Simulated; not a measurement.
# Au4Ho4, PBE: a self-consistent calculation at fixed positions

Program: an electronic-structure code (development build), plane waves with its own PAW datasets. The cell is disordered. It was generated, and needn't be a real material.

## Input

Lengths are in Å, energies in eV and positions fractional. Keys for the starting density, mixing and convergence are left out.

```yaml
crystal:
  lattice:
    - [5.590312, 0.505099, -0.481312]
    - [0.731199, 6.638045, 1.49572]
    - [-0.781293, 0.321382, 5.121288]
  atoms:
    - { symbol: Au, position: [0.49504, 0.375643, 0.096047] }
    - { symbol: Au, position: [0.097286, 0.584723, 0.13587] }
    - { symbol: Au, position: [0.88548, 0.214292, 0.502077] }
    - { symbol: Au, position: [0.445189, 0.787472, 0.117362] }
    - { symbol: Ho, position: [0.10589, 0.162304, 0.072292] }
    - { symbol: Ho, position: [0.402446, 0.235076, 0.620924] }
    - { symbol: Ho, position: [0.139536, 0.793692, 0.598464] }
    - { symbol: Ho, position: [0.70496, 0.576094, 0.685649] }
kpoints:
  mp_grid: { grid: [4, 3, 4], shift: [0.5, 0.0, 0.5] }
magnetization:
  spin_polarized: false
scf:
  occupations: { method: fermi_dirac }
  lower_state_search: "off"
hamiltonian:
  pseudopotentials: { kind: paw }
  xc: pbe
basis:
  ecutwfc: 420
```

## Result

- Free energy: -97867.2490 eV per cell, -12233.4061 eV per atom (its zero depends on the PAW datasets)
- Energy extrapolated to zero smearing: -97865.9596 eV per cell
- Valence electrons: 160
- k-points at the start of the run: 24
- Spin: not polarised

Electrons near each atom are the smooth valence density's integral over a sphere (radii in Å: Au 1.40, Ho 1.40). The spheres may overlap, only waves up to 11 Å⁻¹ are summed, and the values aren't ionic charges.

| Atom | Electrons |
|---|---|
| Au 1 | 18.20 |
| Au 2 | 18.09 |
| Au 3 | 18.12 |
| Au 4 | 17.97 |
| Ho 5 | 19.18 |
| Ho 6 | 19.14 |
| Ho 7 | 19.11 |
| Ho 8 | 19.15 |

Long-wave Fourier components of the smooth valence density, as its integral over the cell times exp(-iG·r), in electrons:

| h k l | d, Å | Re | Im |
|---|---|---|---|
| 0 1 0 | 6.402 | -18.9 | -11.3 |
| 1 0 0 | 5.313 | -0.10 | -22.4 |
| 0 0 1 | 4.801 | 1.28 | -0.70 |
| 1 1 0 | 4.703 | 17.6 | -13.0 |
| 0 1 1 | 4.590 | -10.7 | 4.84 |
| 1 0 -1 | 4.216 | 4.18 | -13.2 |
| 1 -1 0 | 3.666 | 6.24 | -16.5 |
| 1 -1 -1 | 3.653 | -21.5 | 5.30 |
| 1 1 -1 | 3.402 | -11.5 | -4.52 |
| 0 1 -1 | 3.369 | -6.30 | 4.50 |
| 1 1 1 | 3.318 | -8.67 | -9.05 |
| 0 2 0 | 3.201 | -40.2 | -17.6 |
| 0 2 1 | 3.157 | 23.0 | -1.84 |
| 1 0 1 | 3.141 | -21.3 | -18.2 |

This state isn't known to be the ground state.
